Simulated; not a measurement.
# Na5SeCoO2, r2SCAN +U: a self-consistent calculation at fixed positions

Program: an electronic-structure code (development build), plane waves with its own PAW datasets. The cell is a known structure type with other elements put in, then strained and with its atoms displaced. It was generated, and needn't be a real material.

## Input

Lengths are in Å, energies in eV and positions fractional. Keys for the starting density, mixing and convergence are left out.

```yaml
crystal:
  lattice:
    - [4.669137, -0.023494, 0.115738]
    - [-0.023494, 4.687542, 0.061344]
    - [0.202782, 0.107478, 8.435288]
  atoms:
    - { symbol: Na, position: [0.01403, 0.003768, 0.494292] }
    - { symbol: Se, position: [0.482492, 0.50004, 0.502351] }
    - { symbol: Na, position: [0.994506, 0.490999, 0.259804] }
    - { symbol: Na, position: [0.502377, 0.987694, 0.269913] }
    - { symbol: Na, position: [0.988544, 0.50708, 0.741953] }
    - { symbol: Na, position: [0.514169, 0.995541, 0.734173] }
    - { symbol: Co, position: [0.011533, 0.992948, 0.998983] }
    - { symbol: O, position: [0.980065, 0.007488, 0.210917] }
    - { symbol: O, position: [0.0081, 0.997414, 0.778233] }
kpoints:
  mp_grid: { grid: [4, 4, 2], shift: [0.0, 0.5, 0.5] }
magnetization:
  spin_polarized: false
scf:
  occupations: { method: fermi_dirac, width: 0.0117 }
  lower_state_search: "off"
hamiltonian:
  pseudopotentials: { kind: paw }
  xc: r2scan
  hubbard:
    projectors: all-electron-ortho-atomic
    sites:
      - { species: Co, l: d, u_eff: 1.26 }
      - { species: O, l: p, u_eff: 2.04 }
basis:
  ecutwfc: 500
```

## Result

- Free energy: -19191.8748 eV per cell, -2132.4305 eV per atom (its zero depends on the PAW datasets)
- Energy extrapolated to zero smearing: -19191.8748 eV per cell
- Valence electrons: 90
- k-points at the start of the run: 16
- Spin: not polarised

Electrons near each atom are the smooth valence density's integral over a sphere (radii in Å: Na 1.40, Se 1.40, Co 1.39, O 0.95). The spheres may overlap, only waves up to 11 Å⁻¹ are summed, and the values aren't ionic charges.

| Atom | Electrons |
|---|---|
| Na 1 | 8.28 |
| Se 2 | 15.05 |
| Na 3 | 8.30 |
| Na 4 | 8.33 |
| Na 5 | 8.31 |
| Na 6 | 8.33 |
| Co 7 | 16.95 |
| O 8 | 5.70 |
| O 9 | 5.67 |

Eigenvalues of the Hubbard occupation matrices (for one spin):

- Co 7 3d: 0.17 0.70 0.98 0.98 1.00
- O 8 2p: 0.85 0.87 0.94
- O 9 2p: 0.86 0.87 0.94

Long-wave Fourier components of the smooth valence density, as its integral over the cell times exp(-iG·r), in electrons:

| h k l | d, Å | Re | Im |
|---|---|---|---|
| 0 0 1 | 8.425 | -7.83 | 0.16 |
| 0 1 0 | 4.686 | 20.0 | 1.03 |
| 1 0 0 | 4.665 | 19.8 | -1.25 |
| 0 0 2 | 4.213 | -4.21 | 0.19 |
| 1 0 1 | 4.168 | 23.0 | 0.81 |
| 0 1 1 | 4.142 | 20.7 | 0.45 |
| 0 1 -1 | 4.051 | 22.0 | 0.91 |
| 1 0 -1 | 3.999 | 22.4 | 1.26 |
| 1 -1 0 | 3.324 | 13.5 | 0.62 |
| 1 1 0 | 3.288 | 13.6 | -0.49 |
| 1 0 2 | 3.206 | -0.26 | -4.33 |
| 0 1 2 | 3.175 | -0.29 | 0.52 |
| 1 1 1 | 3.119 | -1.71 | -0.68 |
| 1 -1 1 | 3.110 | 0.70 | -2.10 |

A later search on this cell and these settings reached a lower state, so the state above isn't the ground state.
